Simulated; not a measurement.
# InKRb2F6, PBE: a self-consistent calculation at fixed positions

Program: an electronic-structure code (development build), plane waves with its own PAW datasets. The cell matches entry 1529482 of the Crystallography Open Database, at 1.039 times its volume per atom.

## Input

Lengths are in Å, energies in eV and positions fractional. Keys for the starting density, mixing and convergence are left out.

```yaml
crystal:
  lattice:
    - [0.0, 4.604289, 4.604289]
    - [4.604289, 0.0, 4.604289]
    - [4.604289, 4.604289, 0.0]
  atoms:
    - { symbol: In, position: [0.0, 0.0, 0.0] }
    - { symbol: K, position: [0.5, 0.5, 0.5] }
    - { symbol: Rb, position: [0.25, 0.25, 0.25] }
    - { symbol: Rb, position: [0.75, 0.75, 0.75] }
    - { symbol: F, position: [0.228, 0.228, 0.772] }
    - { symbol: F, position: [0.772, 0.772, 0.228] }
    - { symbol: F, position: [0.772, 0.228, 0.228] }
    - { symbol: F, position: [0.228, 0.772, 0.772] }
    - { symbol: F, position: [0.228, 0.772, 0.228] }
    - { symbol: F, position: [0.772, 0.228, 0.772] }
kpoints:
  mp_grid: { grid: [4, 4, 4], shift: [0.0, 0.0, 0.0] }
magnetization:
  spin_polarized: false
scf:
  occupations: { method: fermi_dirac }
  lower_state_search: "off"
hamiltonian:
  pseudopotentials: { kind: paw }
  xc: pbe
basis:
  ecutwfc: 420
```

## Result

- Free energy: -18531.0706 eV per cell, -1853.1071 eV per atom (its zero depends on the PAW datasets)
- Energy extrapolated to zero smearing: -18531.0706 eV per cell
- Valence electrons: 82
- k-points at the start of the run: 8
- Spin: not polarised

Electrons near each atom are the smooth valence density's integral over a sphere (radii in Å: In 1.40, K 1.40, Rb 1.40, F 0.96). The spheres may overlap, only waves up to 11 Å⁻¹ are summed, and the values aren't ionic charges.

| Atom | Electrons |
|---|---|
| In 1 | 11.65 |
| K 2 | 7.93 |
| Rb 3 | 7.43 |
| Rb 4 | 7.43 |
| F 5 | 6.70 |
| F 6 | 6.70 |
| F 7 | 6.70 |
| F 8 | 6.70 |
| F 9 | 6.70 |
| F 10 | 6.70 |

Long-wave Fourier components of the smooth valence density, as its integral over the cell times exp(-iG·r), in electrons:

| h k l | d, Å | Re | Im |
|---|---|---|---|
| 0 0 1 | 5.317 | 8.64 | 0.00 |
| 0 1 0 | 5.317 | 8.64 | 0.00 |
| 1 0 0 | 5.317 | 8.64 | 0.00 |
| 1 1 1 | 5.317 | 8.64 | 0.00 |
| 0 1 1 | 4.604 | 17.6 | 0.00 |
| 1 0 1 | 4.604 | 17.6 | 0.00 |
| 1 1 0 | 4.604 | 17.6 | 0.00 |
| 0 1 -1 | 3.256 | 11.9 | 0.00 |
| 1 0 -1 | 3.256 | 11.9 | 0.00 |
| 1 1 2 | 3.256 | 11.9 | 0.00 |
| 1 -1 0 | 3.256 | 11.9 | 0.00 |
| 1 2 1 | 3.256 | 11.9 | 0.00 |
| 2 1 1 | 3.256 | 11.9 | 0.00 |
| 0 1 2 | 2.776 | 0.94 | 0.00 |

This state isn't known to be the ground state.
